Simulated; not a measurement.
# Rb2F6V2, a composed functional: a self-consistent calculation at fixed positions

Program: an electronic-structure code (development build), plane waves with its own PAW datasets. The cell is strained, with displaced atoms. It was generated, and needn't be a real material.

## Input

Lengths are in Å, energies in eV and positions fractional. Keys for the starting density, mixing and convergence are left out.

```yaml
crystal:
  lattice:
    - [4.205487, -0.077954, -4.137066]
    - [-0.098774, 4.002179, -0.02082]
    - [4.13698, -0.119595, 4.068558]
  atoms:
    - { symbol: Rb, position: [0.01667, 0.050516, 0.00067] }
    - { symbol: Rb, position: [0.478697, 0.96968, 0.467843] }
    - { symbol: F, position: [0.235249, 0.487334, 0.215397] }
    - { symbol: F, position: [0.747705, 0.487704, 0.74704] }
    - { symbol: F, position: [0.24478, 0.502926, 0.738805] }
    - { symbol: F, position: [0.773003, 0.528039, 0.229562] }
    - { symbol: F, position: [0.003601, 0.993556, 0.48441] }
    - { symbol: F, position: [0.515704, 0.027827, 0.010505] }
    - { symbol: V, position: [0.97703, 0.484728, 0.472465] }
    - { symbol: V, position: [0.493251, 0.51404, 0.992989] }
kpoints:
  mp_grid: { grid: [3, 5, 3], shift: [0.0, 0.5, 0.5] }
magnetization:
  spin_polarized: false
scf:
  occupations: { method: fermi_dirac }
  lower_state_search: "off"
hamiltonian:
  pseudopotentials: { kind: paw }
  xc:
    exchange: { pbe: { weight: 1.0, kappa: 0.669, mu: 0.1578 } }
    correlation: lyp
basis:
  ecutwfc: 420
```

## Result

- Free energy: -17068.4946 eV per cell, -1706.8495 eV per atom (its zero depends on the PAW datasets)
- Energy extrapolated to zero smearing: -17068.2744 eV per cell
- Valence electrons: 86
- k-points at the start of the run: 23
- Spin: not polarised

Electrons near each atom are the smooth valence density's integral over a sphere (radii in Å: Rb 1.40, F 0.96, V 1.40). The spheres may overlap, only waves up to 11 Å⁻¹ are summed, and the values aren't ionic charges.

| Atom | Electrons |
|---|---|
| Rb 1 | 7.54 |
| Rb 2 | 7.51 |
| F 3 | 6.75 |
| F 4 | 6.71 |
| F 5 | 6.70 |
| F 6 | 6.75 |
| F 7 | 6.74 |
| F 8 | 6.74 |
| V 9 | 12.61 |
| V 10 | 12.53 |

Long-wave Fourier components of the smooth valence density, as its integral over the cell times exp(-iG·r), in electrons:

| h k l | d, Å | Re | Im |
|---|---|---|---|
| 1 0 0 | 5.897 | 1.66 | -0.09 |
| 0 0 1 | 5.798 | 2.03 | -3.72 |
| 1 0 1 | 4.167 | -20.3 | -3.72 |
| 1 0 -1 | 4.102 | -20.6 | 1.38 |
| 0 1 0 | 3.998 | -21.0 | -1.36 |
| 0 1 -1 | 3.357 | -2.54 | -0.91 |
| 1 -1 0 | 3.351 | -0.69 | 1.23 |
| 1 1 0 | 3.269 | -2.01 | -3.98 |
| 0 1 1 | 3.230 | -0.84 | -2.85 |
| 1 -1 1 | 2.958 | 13.4 | 3.95 |
| 2 0 0 | 2.948 | 13.4 | 2.03 |
| 0 0 2 | 2.899 | 13.3 | 0.78 |
| 1 1 -1 | 2.879 | 12.7 | -2.54 |
| 1 -1 -1 | 2.848 | 13.2 | 0.53 |

This state isn't known to be the ground state.
